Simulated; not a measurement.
# W4Al4B4, PBE: a self-consistent calculation at fixed positions

Program: an electronic-structure code (development build), plane waves with its own PAW datasets. The cell is a slab in vacuum. It was generated, and needn't be a real material.

## Input

Lengths are in Å, energies in eV and positions fractional. Keys for the starting density, mixing and convergence are left out.

```yaml
crystal:
  lattice:
    - [8.049145, 0.0, 0.0]
    - [0.661198, -2.961216, 0.0]
    - [0.0, 0.0, 12.917793]
  atoms:
    - { symbol: W, position: [0.305457, 0.793096, 0.12637] }
    - { symbol: W, position: [0.484161, 0.82135, 0.332447] }
    - { symbol: W, position: [0.909963, 0.97887, 0.092045] }
    - { symbol: W, position: [0.084513, 0.977206, 0.293514] }
    - { symbol: Al, position: [0.553532, 0.242161, 0.186218] }
    - { symbol: Al, position: [0.703298, 0.248045, 0.376057] }
    - { symbol: Al, position: [0.626483, 0.750543, 0.030494] }
    - { symbol: Al, position: [0.80545, 0.589388, 0.252934] }
    - { symbol: B, position: [0.097992, 0.449643, 0.030533] }
    - { symbol: B, position: [0.285143, 0.296658, 0.24982] }
    - { symbol: B, position: [0.106476, 0.454635, 0.176414] }
    - { symbol: B, position: [0.277286, 0.369219, 0.367838] }
kpoints:
  mp_grid: { grid: [3, 6, 1], shift: [0.0, 0.5, 0.0] }
magnetization:
  spin_polarized: false
scf:
  occupations: { method: fermi_dirac }
  lower_state_search: "off"
hamiltonian:
  pseudopotentials: { kind: paw }
  xc: pbe
basis:
  ecutwfc: 420
```

## Result

- Free energy: -44304.3494 eV per cell, -3692.0291 eV per atom (its zero depends on the PAW datasets)
- Energy extrapolated to zero smearing: -44304.2538 eV per cell
- Valence electrons: 80
- k-points at the start of the run: 9
- Spin: not polarised

Electrons near each atom are the smooth valence density's integral over a sphere (radii in Å: W 1.40, Al 1.40, B 1.15). The spheres may overlap, only waves up to 11 Å⁻¹ are summed, and the values aren't ionic charges.

| Atom | Electrons |
|---|---|
| W 1 | 12.81 |
| W 2 | 13.05 |
| W 3 | 12.60 |
| W 4 | 12.87 |
| Al 5 | 3.04 |
| Al 6 | 2.80 |
| Al 7 | 2.10 |
| Al 8 | 2.83 |
| B 9 | 2.76 |
| B 10 | 3.99 |
| B 11 | 3.67 |
| B 12 | 3.20 |

Long-wave Fourier components of the smooth valence density, as its integral over the cell times exp(-iG·r), in electrons:

| h k l | d, Å | Re | Im |
|---|---|---|---|
| 0 0 1 | 12.918 | 14.3 | -57.5 |
| 1 0 0 | 7.856 | 4.12 | -14.3 |
| 1 0 1 | 6.712 | -2.78 | -1.98 |
| 1 0 -1 | 6.712 | 23.3 | 1.14 |
| 0 0 2 | 6.459 | -15.5 | -7.03 |
| 1 0 2 | 4.989 | 0.69 | -1.64 |
| 1 0 -2 | 4.989 | 3.20 | 19.3 |
| 0 0 3 | 4.306 | 10.6 | -9.42 |
| 2 0 0 | 3.928 | 7.28 | 4.33 |
| 1 0 3 | 3.776 | -0.15 | 0.91 |
| 1 0 -3 | 3.776 | -5.30 | 1.48 |
| 2 0 1 | 3.758 | -3.19 | 2.53 |
| 2 0 -1 | 3.758 | -5.71 | 14.8 |
| 2 0 2 | 3.356 | 7.87 | 15.2 |

This state isn't known to be the ground state.
